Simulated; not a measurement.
# IYbBi2O4, PBE: a self-consistent calculation at fixed positions

Program: an electronic-structure code (development build), plane waves with its own PAW datasets. The cell is disordered. It was generated, and needn't be a real material.

## Input

Lengths are in Å, energies in eV and positions fractional. Keys for the starting density, mixing and convergence are left out.

```yaml
crystal:
  lattice:
    - [4.478573, 0.561024, 0.093557]
    - [0.62622, 5.681133, 0.291365]
    - [-0.133322, -0.096417, 6.238184]
  atoms:
    - { symbol: I, position: [0.798752, 0.582194, 0.307576] }
    - { symbol: Yb, position: [0.110787, 0.020747, 0.411288] }
    - { symbol: Bi, position: [0.617742, 0.702146, 0.754494] }
    - { symbol: Bi, position: [0.360525, 0.380896, 0.060947] }
    - { symbol: O, position: [0.557337, 0.936, 0.091068] }
    - { symbol: O, position: [0.089088, 0.785876, 0.908528] }
    - { symbol: O, position: [0.909797, 0.221297, 0.001247] }
    - { symbol: O, position: [0.350381, 0.433392, 0.463954] }
kpoints:
  mp_grid: { grid: [4, 3, 3], shift: [0.0, 0.5, 0.5] }
magnetization:
  spin_polarized: false
scf:
  occupations: { method: fermi_dirac }
  lower_state_search: "off"
hamiltonian:
  pseudopotentials: { kind: paw }
  xc: pbe
basis:
  ecutwfc: 420
```

## Result

- Free energy: -48362.8637 eV per cell, -6045.3580 eV per atom (its zero depends on the PAW datasets)
- Energy extrapolated to zero smearing: -48362.7459 eV per cell
- Valence electrons: 95
- k-points at the start of the run: 19
- Spin: not polarised

Electrons near each atom are the smooth valence density's integral over a sphere (radii in Å: I 1.40, Yb 1.40, Bi 1.40, O 0.95). The spheres may overlap, only waves up to 11 Å⁻¹ are summed, and the values aren't ionic charges.

| Atom | Electrons |
|---|---|
| I 1 | 15.13 |
| Yb 2 | 21.85 |
| Bi 3 | 12.66 |
| Bi 4 | 12.66 |
| O 5 | 5.45 |
| O 6 | 5.42 |
| O 7 | 5.43 |
| O 8 | 5.44 |

Long-wave Fourier components of the smooth valence density, as its integral over the cell times exp(-iG·r), in electrons:

| h k l | d, Å | Re | Im |
|---|---|---|---|
| 0 0 1 | 6.237 | -1.63 | -18.5 |
| 0 1 0 | 5.562 | -1.75 | 7.50 |
| 1 0 0 | 4.390 | 5.10 | -3.54 |
| 0 1 1 | 4.225 | -18.9 | -4.41 |
| 0 1 -1 | 4.081 | 1.56 | -2.37 |
| 1 1 0 | 3.919 | 2.08 | -16.5 |
| 1 0 -1 | 3.608 | -8.68 | 15.1 |
| 1 0 1 | 3.572 | -15.1 | -4.49 |
| 1 1 1 | 3.341 | -9.97 | 17.9 |
| 1 1 -1 | 3.296 | -2.86 | 13.8 |
| 0 0 2 | 3.118 | 9.81 | 18.7 |
| 1 -1 0 | 3.111 | 28.8 | -8.69 |
| 1 -1 -1 | 2.814 | -1.91 | 17.7 |
| 0 2 0 | 2.781 | 12.6 | -2.39 |

This state isn't known to be the ground state.
